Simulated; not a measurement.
# SrGa4, PBE: a self-consistent calculation at fixed positions

Program: an electronic-structure code (development build), plane waves with its own PAW datasets. The cell is strained, with displaced atoms. It was generated, and needn't be a real material.

## Input

Lengths are in Å, energies in eV and positions fractional. Keys for the starting density, mixing and convergence are left out.

```yaml
crystal:
  lattice:
    - [0.033229, 4.406226, 0.045957]
    - [4.418196, 0.033229, 0.011791]
    - [2.21149, 2.164289, -5.396516]
  atoms:
    - { symbol: Sr, position: [0.993896, 0.06856, 0.995863] }
    - { symbol: Ga, position: [0.719065, 0.190782, 0.518298] }
    - { symbol: Ga, position: [0.270212, 0.779166, 0.493991] }
    - { symbol: Ga, position: [0.376978, 0.329763, 0.266398] }
    - { symbol: Ga, position: [0.609724, 0.659122, 0.760503] }
kpoints:
  mp_grid: { grid: [5, 5, 4], shift: [0.5, 0.0, 0.5] }
magnetization:
  spin_polarized: false
scf:
  occupations: { method: fermi_dirac }
  lower_state_search: "off"
hamiltonian:
  pseudopotentials: { kind: paw }
  xc: pbe
basis:
  ecutwfc: 420
```

## Result

- Free energy: -18677.2785 eV per cell, -3735.4557 eV per atom (its zero depends on the PAW datasets)
- Energy extrapolated to zero smearing: -18677.2564 eV per cell
- Valence electrons: 62
- k-points at the start of the run: 50
- Spin: not polarised

Electrons near each atom are the smooth valence density's integral over a sphere (radii in Å: Sr 1.40, Ga 1.40). The spheres may overlap, only waves up to 11 Å⁻¹ are summed, and the values aren't ionic charges.

| Atom | Electrons |
|---|---|
| Sr 1 | 8.05 |
| Ga 2 | 12.21 |
| Ga 3 | 12.15 |
| Ga 4 | 12.22 |
| Ga 5 | 12.21 |

Long-wave Fourier components of the smooth valence density, as its integral over the cell times exp(-iG·r), in electrons:

| h k l | d, Å | Re | Im |
|---|---|---|---|
| 0 0 1 | 5.425 | -15.7 | 1.12 |
| 1 0 0 | 4.111 | -12.8 | -0.52 |
| 0 1 0 | 4.099 | 0.62 | -2.48 |
| 0 1 1 | 4.084 | -16.3 | -1.82 |
| 1 0 1 | 4.053 | -5.77 | 0.97 |
| 1 1 1 | 3.143 | 5.45 | -3.45 |
| 1 -1 0 | 3.096 | 3.47 | 3.39 |
| 1 0 -1 | 2.824 | 20.3 | 1.86 |
| 0 1 -1 | 2.805 | 12.9 | -0.88 |
| 0 1 2 | 2.791 | 15.4 | -2.77 |
| 1 0 2 | 2.767 | 17.2 | -1.31 |
| 1 1 0 | 2.741 | 15.9 | 0.18 |
| 0 0 2 | 2.712 | 3.95 | 1.79 |
| 1 -1 -1 | 2.702 | 25.5 | 1.76 |

This state isn't known to be the ground state.
